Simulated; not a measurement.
# HP2Ni2, a composed functional: a self-consistent calculation at fixed positions

Program: an electronic-structure code (development build), plane waves with its own PAW datasets. The cell is a known structure type with other elements put in, then strained and with its atoms displaced. It was generated, and needn't be a real material.

## Input

Lengths are in Å, energies in eV and positions fractional. Keys for the starting density, mixing and convergence are left out.

```yaml
crystal:
  lattice:
    - [-0.002918, 3.736378, 0.001815]
    - [3.744973, -0.002918, -0.000849]
    - [1.872065, 1.864512, -4.556917]
  atoms:
    - { symbol: H, position: [0.959957, 0.972369, 0.0159] }
    - { symbol: P, position: [0.42057, 0.374571, 0.248478] }
    - { symbol: P, position: [0.604821, 0.612541, 0.734821] }
    - { symbol: Ni, position: [0.741702, 0.232005, 0.464084] }
    - { symbol: Ni, position: [0.260174, 0.737826, 0.482538] }
kpoints:
  mp_grid: { grid: [5, 5, 4], shift: [0.0, 0.0, 0.0] }
magnetization:
  spin_polarized: false
scf:
  occupations: { method: tetrahedron }
  lower_state_search: "off"
hamiltonian:
  pseudopotentials: { kind: paw }
  xc: { exchange: { rpw86: 0.35, pbe: 0.65 }, correlation: pbe }
basis:
  ecutwfc: 420
```

## Result

- Free energy: -13233.2665 eV per cell, -2646.6533 eV per atom (its zero depends on the PAW datasets)
- Valence electrons: 47
- k-points at the start of the run: 51
- Spin: not polarised

Electrons near each atom are the smooth valence density's integral over a sphere (radii in Å: H 0.66, P 1.39, Ni 1.38). The spheres may overlap, only waves up to 11 Å⁻¹ are summed, and the values aren't ionic charges.

| Atom | Electrons |
|---|---|
| H 1 | 0.47 |
| P 2 | 5.56 |
| P 3 | 5.00 |
| Ni 4 | 18.49 |
| Ni 5 | 18.38 |

Long-wave Fourier components of the smooth valence density, as its integral over the cell times exp(-iG·r), in electrons:

| h k l | d, Å | Re | Im |
|---|---|---|---|
| 0 0 1 | 4.557 | -30.5 | -5.34 |
| 0 1 1 | 3.465 | -4.31 | -0.78 |
| 0 1 0 | 3.463 | -2.06 | 0.03 |
| 1 0 0 | 3.458 | -4.77 | 0.49 |
| 1 0 1 | 3.456 | 1.81 | 0.73 |
| 1 -1 0 | 2.647 | -22.3 | 2.28 |
| 1 1 1 | 2.643 | -21.4 | -6.25 |
| 0 1 2 | 2.360 | 4.78 | 1.52 |
| 0 1 -1 | 2.359 | 2.71 | 0.02 |
| 1 0 -1 | 2.358 | 1.55 | 0.00 |
| 1 0 2 | 2.356 | -1.92 | -1.29 |
| 1 -1 -1 | 2.290 | 23.0 | -6.08 |
| 1 -1 1 | 2.288 | 23.1 | 1.57 |
| 1 1 0 | 2.287 | 23.8 | 2.29 |

This state isn't known to be the ground state.
